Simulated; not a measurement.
# Rh3Be, r2SCAN +U with spin-orbit coupling: a self-consistent calculation at fixed positions

Program: an electronic-structure code (development build), plane waves with its own PAW datasets. The cell is a known structure type with other elements put in, at an estimated volume. It was generated, and needn't be a real material.

## Input

Lengths are in Å, energies in eV and positions fractional. Keys for the starting density, mixing and convergence are left out.

```yaml
crystal:
  lattice:
    - [3.623833, 0.0, 0.0]
    - [0.0, 3.623833, 0.0]
    - [0.0, 0.0, 3.623833]
  atoms:
    - { symbol: Rh, position: [0.0, 0.5, 0.5], spin: 1, spin_axis: [0.84956, 0.31821, -0.42071] }
    - { symbol: Rh, position: [0.5, 0.0, 0.5], spin: 1, spin_axis: [0.84956, 0.31821, -0.42071] }
    - { symbol: Rh, position: [0.5, 0.5, 0.0], spin: 1, spin_axis: [0.84956, 0.31821, -0.42071] }
    - { symbol: Be, position: [0.0, 0.0, 0.0] }
kpoints:
  mp_grid: { grid: [5, 5, 5], shift: [0.5, 0.5, 0.5] }
magnetization:
  noncollinear: true
  spin_orbit: true
scf:
  occupations: { method: gaussian, width: 0.0127 }
hamiltonian:
  pseudopotentials: { kind: paw_fr }
  xc: r2scan
  hubbard:
    projectors: all-electron-ortho-atomic
    sites: [{ species: Rh, l: d, u_eff: 3.48 }]
basis:
  ecutwfc: 500
```

## Result

- Free energy: -19312.1180 eV per cell, -4828.0295 eV per atom (its zero depends on the PAW datasets)
- Energy extrapolated to zero smearing: -19312.1180 eV per cell
- Valence electrons: 53
- k-points at the start of the run: 63
- Spin: spinor wavefunctions
- Total spin moment of the cell: about (-0.2, -0.1, 0.1) μB

Electrons near each atom are the smooth valence density's integral over a sphere (radii in Å: Rh 1.40, Be 1.31). The spheres may overlap, only waves up to 11 Å⁻¹ are summed, and the values aren't ionic charges. The spin moments are the program's own, under a smooth weight round each atom that overlaps its neighbours', so an atom can show some of a neighbour's spin and they needn't add up to the total.

| Atom | Electrons | Spin moment (x, y, z), μB |
|---|---|---|
| Rh 1 | 16.75 | -0.06, -0.02, 0.03 |
| Rh 2 | 16.75 | -0.06, -0.02, 0.03 |
| Rh 3 | 16.75 | -0.06, -0.02, 0.03 |
| Be 4 | 2.04 | 0.00, 0.00, 0.00 |

Eigenvalues of the Hubbard occupation matrices (spin and orbital together):

- Rh 1 4d: 0.76 0.77 0.78 0.79 0.82 0.85 0.92 0.92 0.95 0.95
- Rh 2 4d: 0.76 0.76 0.78 0.79 0.82 0.84 0.92 0.92 0.95 0.95
- Rh 3 4d: 0.76 0.76 0.78 0.79 0.82 0.85 0.92 0.92 0.95 0.95

Long-wave Fourier components of the smooth valence density, as its integral over the cell times exp(-iG·r), in electrons:

| h k l | d, Å | Re | Im |
|---|---|---|---|
| 0 0 1 | 3.624 | -11.5 | 0.00 |
| 0 1 0 | 3.624 | -11.5 | 0.00 |
| 1 0 0 | 3.624 | -11.5 | 0.00 |
| 0 1 1 | 2.562 | -8.97 | 0.00 |
| 0 1 -1 | 2.562 | -8.97 | 0.00 |
| 1 0 1 | 2.562 | -8.97 | 0.00 |
| 1 0 -1 | 2.562 | -8.97 | 0.00 |
| 1 1 0 | 2.562 | -8.97 | 0.00 |
| 1 -1 0 | 2.562 | -8.97 | 0.00 |
| 1 1 1 | 2.092 | 21.5 | 0.00 |
| 1 1 -1 | 2.092 | 21.5 | 0.00 |
| 1 -1 1 | 2.092 | 21.5 | 0.00 |
| 1 -1 -1 | 2.092 | 21.5 | 0.00 |
| 0 0 2 | 1.812 | 17.0 | 0.00 |

This state isn't known to be the ground state.
